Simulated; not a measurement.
# Nd2Cr2H6, r2SCAN +U: a self-consistent calculation at fixed positions

Program: an electronic-structure code (development build), plane waves with its own PAW datasets. The cell is a known structure type with other elements put in, at an estimated volume. It was generated, and needn't be a real material.

## Input

Lengths are in Å, energies in eV and positions fractional. Keys for the starting density, mixing and convergence are left out.

```yaml
crystal:
  lattice:
    - [2.62175976, 4.54102019, 0.0]
    - [-2.62175976, 4.54102019, 0.0]
    - [0.0, 0.0, 4.86982443]
  atoms:
    - { symbol: Nd, position: [0.3333, 0.3334, 0.75], spin: 3.0 }
    - { symbol: Nd, position: [0.6666, 0.6667, 0.25], spin: 3.0 }
    - { symbol: Cr, position: [0.0, 0.0, 0.0], spin: 3.0 }
    - { symbol: Cr, position: [0.0, 0.0, 0.5], spin: 3.0 }
    - { symbol: H, position: [0.19335, 0.19335, 0.25] }
    - { symbol: H, position: [0.80665, 0.3867, 0.75] }
    - { symbol: H, position: [0.6133, 0.19335, 0.25] }
    - { symbol: H, position: [0.80665, 0.80665, 0.75] }
    - { symbol: H, position: [0.19335, 0.6133, 0.25] }
    - { symbol: H, position: [0.3867, 0.80665, 0.75] }
kpoints:
  mp_grid: { grid: [4, 4, 4], shift: [0.0, 0.0, 0.0] }
magnetization:
  spin_polarized: true
scf:
  occupations: { method: fermi_dirac, width: 0.0164 }
hamiltonian:
  pseudopotentials: { kind: paw }
  xc: r2scan
  hubbard:
    projectors: all-electron-ortho-atomic
    sites:
      - { species: Cr, l: d, u: 6.93, j: 0.61 }
      - { species: Nd, l: f, u: 5.76, j: 0.42 }
basis:
  ecutwfc: 500
```

## Result

- Free energy: -21549.7584 eV per cell, -2154.9758 eV per atom (its zero depends on the PAW datasets)
- Energy extrapolated to zero smearing: -21549.7584 eV per cell
- Valence electrons: 62
- k-points at the start of the run: 36 (the crystal's symmetry wasn't imposed)
- Spin: collinear
- Total spin moment of the cell: about 18.0 μB

Electrons near each atom are the smooth valence density's integral over a sphere (radii in Å: Nd 1.40, Cr 1.40, H 0.66). The spheres may overlap, only waves up to 11 Å⁻¹ are summed, and the values aren't ionic charges. The spin moments are the program's own, from other spheres that don't overlap.

| Atom | Electrons | Spin moment, μB |
|---|---|---|
| Nd 1 | 11.72 | 3.84 |
| Nd 2 | 11.72 | 3.84 |
| Cr 3 | 13.35 | 3.67 |
| Cr 4 | 13.35 | 3.67 |
| H 5 | 0.64 | -0.02 |
| H 6 | 0.64 | -0.02 |
| H 7 | 0.64 | -0.02 |
| H 8 | 0.64 | -0.02 |
| H 9 | 0.64 | -0.02 |
| H 10 | 0.64 | -0.02 |

Long-wave Fourier components of the smooth valence density, as its integral over the cell times exp(-iG·r), in electrons:

| h k l | d, Å | Re | Im |
|---|---|---|---|
| 0 1 0 | 4.541 | 13.3 | 0.00 |
| 1 0 0 | 4.541 | 13.3 | 0.00 |
| 1 1 0 | 4.541 | 13.3 | 0.00 |
| 0 1 1 | 3.321 | 11.2 | 0.00 |
| 0 1 -1 | 3.321 | -11.2 | 0.00 |
| 1 0 1 | 3.321 | 11.2 | 0.00 |
| 1 0 -1 | 3.321 | -11.2 | 0.00 |
| 1 1 1 | 3.321 | -11.2 | 0.00 |
| 1 1 -1 | 3.321 | 11.2 | 0.00 |
| 1 -1 0 | 2.622 | 27.7 | 0.01 |
| 1 2 0 | 2.622 | 27.7 | 0.00 |
| 2 1 0 | 2.622 | 27.7 | 0.00 |
| 0 0 2 | 2.435 | 2.40 | 0.00 |
| 0 2 0 | 2.271 | 9.33 | 0.00 |

This state isn't known to be the ground state. An open f shell has many self-consistent states, and a run often ends in a higher one.
